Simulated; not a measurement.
# Ru2TmGe2, RPBE: a self-consistent calculation at fixed positions

Program: an electronic-structure code (development build), plane waves with its own PAW datasets. The cell is a known structure type with other elements put in, at an estimated volume. It was generated, and needn't be a real material.

## Input

Lengths are in Å, energies in eV and positions fractional. Keys for the starting density, mixing and convergence are left out.

```yaml
crystal:
  lattice:
    - [0.0, 4.16751788, 0.0]
    - [4.16751788, 0.0, 0.0]
    - [2.08375844, 2.08375844, -4.87691387]
  atoms:
    - { symbol: Ru, position: [0.75, 0.25, 0.5] }
    - { symbol: Ru, position: [0.25, 0.75, 0.5] }
    - { symbol: Tm, position: [0.0, 0.0, 0.0] }
    - { symbol: Ge, position: [0.369, 0.369, 0.262] }
    - { symbol: Ge, position: [0.631, 0.631, 0.738] }
kpoints:
  mp_grid: { grid: [5, 5, 4], shift: [0.5, 0.5, 0.0] }
magnetization:
  spin_polarized: false
scf:
  occupations: { method: fermi_dirac }
  lower_state_search: "off"
hamiltonian:
  pseudopotentials: { kind: paw }
  xc: rpbe
basis:
  ecutwfc: 420
```

## Result

- Free energy: -33299.0959 eV per cell, -6659.8192 eV per atom (its zero depends on the PAW datasets)
- Energy extrapolated to zero smearing: -33298.8656 eV per cell
- Valence electrons: 83
- k-points at the start of the run: 33
- Spin: not polarised

Electrons near each atom are the smooth valence density's integral over a sphere (radii in Å: Ru 1.40, Tm 1.40, Ge 1.40). The spheres may overlap, only waves up to 11 Å⁻¹ are summed, and the values aren't ionic charges.

| Atom | Electrons |
|---|---|
| Ru 1 | 15.53 |
| Ru 2 | 15.53 |
| Tm 3 | 20.87 |
| Ge 4 | 13.68 |
| Ge 5 | 13.68 |

Long-wave Fourier components of the smooth valence density, as its integral over the cell times exp(-iG·r), in electrons:

| h k l | d, Å | Re | Im |
|---|---|---|---|
| 0 0 1 | 4.877 | -8.68 | 0.00 |
| 0 1 0 | 3.832 | 2.94 | 0.00 |
| 0 1 1 | 3.832 | 2.94 | 0.00 |
| 1 0 0 | 3.832 | 2.94 | 0.00 |
| 1 0 1 | 3.832 | 2.94 | 0.00 |
| 1 1 1 | 2.947 | 15.7 | 0.00 |
| 1 -1 0 | 2.947 | 15.7 | 0.00 |
| 0 1 2 | 2.563 | 28.0 | 0.00 |
| 1 0 2 | 2.563 | 28.0 | 0.00 |
| 0 1 -1 | 2.563 | 28.0 | 0.00 |
| 1 0 -1 | 2.563 | 28.0 | 0.00 |
| 1 1 0 | 2.522 | 28.9 | 0.00 |
| 1 1 2 | 2.522 | 28.9 | 0.00 |
| 1 -1 1 | 2.522 | 28.9 | 0.00 |

This state isn't known to be the ground state.
